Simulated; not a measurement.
# Pb2Tl4Zr2S7, r2SCAN: a self-consistent calculation at fixed positions

Program: an electronic-structure code (development build), plane waves with its own PAW datasets. The cell is a crystal's, with a point defect. It was generated, and needn't be a real material.

## Input

Lengths are in Å, energies in eV and positions fractional. Keys for the starting density, mixing and convergence are left out.

```yaml
crystal:
  lattice:
    - [0.001406, 8.148271, -0.004644]
    - [7.651447, -4.072813, 0.007268]
    - [2.182753, 0.003985, -6.291235]
  atoms:
    - { symbol: Pb, position: [0.626563, 0.997239, 0.753318] }
    - { symbol: Pb, position: [0.377757, 0.004607, 0.243462] }
    - { symbol: Tl, position: [0.627548, 0.50006, 0.768621] }
    - { symbol: Tl, position: [0.127826, 0.505436, 0.73108] }
    - { symbol: Tl, position: [0.376413, 0.503462, 0.233919] }
    - { symbol: Tl, position: [0.874315, 0.496615, 0.271368] }
    - { symbol: Zr, position: [0.123902, 0.002887, 0.748906] }
    - { symbol: Zr, position: [0.883259, 0.996671, 0.249752] }
    - { symbol: S, position: [0.19818, 0.196917, 0.991904] }
    - { symbol: S, position: [0.007171, 0.807217, 0.506349] }
    - { symbol: S, position: [0.799893, 0.807637, 0.003093] }
    - { symbol: S, position: [0.448463, 0.218239, 0.528393] }
    - { symbol: S, position: [0.227102, 0.778819, 0.96934] }
    - { symbol: S, position: [0.55607, 0.784103, 0.463517] }
    - { symbol: S, position: [0.768359, 0.214726, 0.033505] }
kpoints:
  mp_grid: { grid: [3, 3, 3], shift: [0.0, 0.5, 0.0] }
magnetization:
  spin_polarized: false
scf:
  occupations: { method: gaussian, width: 0.092 }
  lower_state_search: "off"
hamiltonian:
  pseudopotentials: { kind: paw }
  xc: r2scan
total_charge: -1
basis:
  ecutwfc: 500
```

## Result

- Free energy: -84410.7785 eV per cell, -5627.3852 eV per atom (its zero depends on the PAW datasets)
- Energy extrapolated to zero smearing: -84410.7617 eV per cell
- Valence electrons: 147
- k-points at the start of the run: 14
- Spin: not polarised

Electrons near each atom are the smooth valence density's integral over a sphere (radii in Å: Pb 1.40, Tl 1.40, Zr 1.40, S 1.32). The spheres may overlap, only waves up to 11 Å⁻¹ are summed, and the values aren't ionic charges.

| Atom | Electrons |
|---|---|
| Pb 1 | 11.92 |
| Pb 2 | 11.90 |
| Tl 3 | 11.21 |
| Tl 4 | 11.21 |
| Tl 5 | 11.21 |
| Tl 6 | 11.21 |
| Zr 7 | 9.99 |
| Zr 8 | 9.99 |
| S 9 | 5.45 |
| S 10 | 5.45 |
| S 11 | 5.44 |
| S 12 | 5.37 |
| S 13 | 5.35 |
| S 14 | 5.37 |
| S 15 | 5.36 |

Long-wave Fourier components of the smooth valence density, as its integral over the cell times exp(-iG·r), in electrons:

| h k l | d, Å | Re | Im |
|---|---|---|---|
| 0 1 0 | 7.231 | 9.17 | 5.14 |
| 1 -1 0 | 7.099 | 1.32 | -4.86 |
| 1 0 0 | 7.099 | -2.48 | -0.02 |
| 0 0 1 | 6.293 | 5.26 | 0.04 |
| 0 1 1 | 5.774 | 2.21 | -4.29 |
| 1 0 1 | 5.139 | 3.91 | 0.52 |
| 1 -1 -1 | 5.133 | 1.41 | 4.48 |
| 1 -1 1 | 4.375 | 0.28 | 3.95 |
| 1 0 -1 | 4.371 | 3.89 | -0.42 |
| 1 -2 0 | 4.149 | 3.32 | -2.60 |
| 1 1 0 | 4.149 | -3.06 | 3.97 |
| 0 1 -1 | 4.125 | 2.42 | -3.63 |
| 2 -1 0 | 4.074 | -2.68 | -3.70 |
| 1 1 1 | 4.025 | 2.37 | -3.50 |

This state isn't known to be the ground state.
